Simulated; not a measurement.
# Cr2Se2, PBE +U: a self-consistent calculation at fixed positions

Program: an electronic-structure code (development build), plane waves with its own PAW datasets. The cell is a known structure type with other elements put in, at an estimated volume. It was generated, and needn't be a real material.

## Input

Lengths are in Å, energies in eV and positions fractional. Keys for the starting density, mixing and convergence are left out.

```yaml
crystal:
  lattice:
    - [5.43496847, 2.71748424, 2.71748424]
    - [2.71748424, 5.43496847, 2.71748424]
    - [2.71748424, 2.71748424, 5.43496847]
  atoms:
    - { symbol: Cr, position: [0.0, 0.0, 0.0], spin: 4.0 }
    - { symbol: Cr, position: [0.5, 0.5, 0.5], spin: 4.0 }
    - { symbol: Se, position: [0.25, 0.25, 0.25] }
    - { symbol: Se, position: [0.75, 0.75, 0.75] }
kpoints:
  mp_grid: { grid: [6, 6, 6], shift: [0.0, 0.0, 0.0] }
magnetization:
  spin_polarized: true
scf:
  occupations: { method: fermi_dirac }
hamiltonian:
  pseudopotentials: { kind: paw }
  xc: pbe
  hubbard:
    projectors: all-electron-ortho-atomic
    sites: [{ species: Cr, l: d, u_eff: 5.56 }]
basis:
  ecutwfc: 420
```

## Result

- Free energy: -17690.8786 eV per cell, -4422.7197 eV per atom (its zero depends on the PAW datasets)
- Energy extrapolated to zero smearing: -17690.8547 eV per cell
- Valence electrons: 60
- k-points at the start of the run: 32
- Spin: collinear
- Total spin moment of the cell: about 8.0 μB

Electrons near each atom are the smooth valence density's integral over a sphere (radii in Å: Cr 1.40, Se 1.40). The spheres may overlap, only waves up to 11 Å⁻¹ are summed, and the values aren't ionic charges. The spin moments are the program's own, from other spheres that don't overlap.

| Atom | Electrons | Spin moment, μB |
|---|---|---|
| Cr 1 | 13.01 | 3.96 |
| Cr 2 | 13.01 | 3.96 |
| Se 3 | 15.09 | -0.34 |
| Se 4 | 15.09 | -0.34 |

Long-wave Fourier components of the smooth valence density, as the integral over the cell of the density times exp(-iG·r), in electrons:

| h k l | d, Å | Re | Im |
|---|---|---|---|
| 2 2 2 | 3.138 | -3.08 | 0.00 |
| 1 0 1 | 3.138 | -3.08 | 0.00 |
| 1 1 0 | 3.138 | -3.08 | 0.00 |
| 0 1 1 | 3.138 | -3.08 | 0.00 |
| 2 1 1 | 2.717 | 37.9 | 0.00 |
| 1 2 1 | 2.717 | 37.9 | 0.00 |
| 1 1 2 | 2.717 | 37.9 | 0.00 |
| 3 2 3 | 1.922 | 27.8 | 0.00 |
| 3 3 2 | 1.922 | 27.8 | 0.00 |
| 2 3 3 | 1.922 | 27.8 | 0.00 |
| 1 0 -1 | 1.922 | 27.8 | 0.00 |
| 1 -1 0 | 1.922 | 27.8 | 0.00 |
| 0 1 -1 | 1.922 | 27.8 | 0.00 |
| 4 3 3 | 1.639 | -1.94 | 0.00 |

This state isn't known to be the ground state.
